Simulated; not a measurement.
# Sc2Al2F2C2, HSE06: a self-consistent calculation at fixed positions

Program: an electronic-structure code (development build), plane waves with its own PAW datasets. The cell is a known structure type with other elements put in, at an estimated volume. It was generated, and needn't be a real material.

## Input

Lengths are in Å, energies in eV and positions fractional. Keys for the starting density, mixing and convergence are left out.

```yaml
crystal:
  lattice:
    - [1.650508, 2.858757, 0.0]
    - [-1.650508, 2.858757, 0.0]
    - [0.0, -1.905838, 10.165282]
  atoms:
    - { symbol: Sc, position: [0.0, 0.0, 0.0] }
    - { symbol: Sc, position: [0.5, 0.5, 0.5] }
    - { symbol: Al, position: [0.73919, 0.73919, 0.21757] }
    - { symbol: Al, position: [0.26081, 0.26081, 0.78243] }
    - { symbol: F, position: [0.19972, 0.19972, 0.59916] }
    - { symbol: F, position: [0.80028, 0.80028, 0.40084] }
    - { symbol: C, position: [0.61816, 0.61816, 0.85448] }
    - { symbol: C, position: [0.38184, 0.38184, 0.14552] }
kpoints:
  mp_grid: { grid: [4, 4, 1], shift: [0, 0, 0] }
magnetization:
  spin_polarized: false
scf:
  occupations: { method: fermi_dirac }
hamiltonian:
  pseudopotentials: { kind: paw }
  xc: hse06
basis:
  ecutwfc: 420
```

## Result

The hybrid ran on the mesh above. Its free energy and density were then corrected to a 6×6×2 mesh, by adding the change that a PBE run showed between the two meshes.

- Free energy: -7469.8113 eV per cell, -933.7264 eV per atom (its zero depends on the PAW datasets)
- Valence electrons: 50
- k-points at the start of the run: 7
- Spin: not polarised

Electrons near each atom are the smooth valence density's integral over a sphere (radii in Å: Sc 1.40, Al 1.40, F 0.96, C 1.06). The spheres may overlap, only waves up to 11 Å⁻¹ are summed, and the values aren't ionic charges.

| Atom | Electrons |
|---|---|
| Sc 1 | 9.74 |
| Sc 2 | 9.94 |
| Al 3 | 2.95 |
| Al 4 | 2.95 |
| F 5 | 6.86 |
| F 6 | 6.86 |
| C 7 | 3.90 |
| C 8 | 3.90 |

Long-wave Fourier components of the smooth valence density, as its integral over the cell times exp(-iG·r), in electrons:

| h k l | d, Å | Re | Im |
|---|---|---|---|
| 0 0 1 | 10.165 | -5.21 | 0.00 |
| 0 0 2 | 5.083 | 16.7 | 0.00 |
| 0 0 3 | 3.388 | -3.03 | 0.00 |
| 0 1 0 | 2.846 | -0.36 | 0.00 |
| 1 0 0 | 2.846 | -0.36 | 0.00 |
| 1 1 -1 | 2.846 | -0.36 | 0.00 |
| 0 1 -1 | 2.810 | 3.30 | 0.00 |
| 1 0 -1 | 2.810 | 3.30 | 0.00 |
| 1 1 0 | 2.810 | 3.31 | 0.00 |
| 0 1 1 | 2.677 | 10.7 | 0.00 |
| 1 0 1 | 2.677 | 10.7 | 0.00 |
| 1 1 -2 | 2.677 | 10.7 | 0.00 |
| 0 1 -2 | 2.588 | 13.1 | 0.00 |
| 1 0 -2 | 2.588 | 13.1 | 0.00 |

This state isn't known to be the ground state.
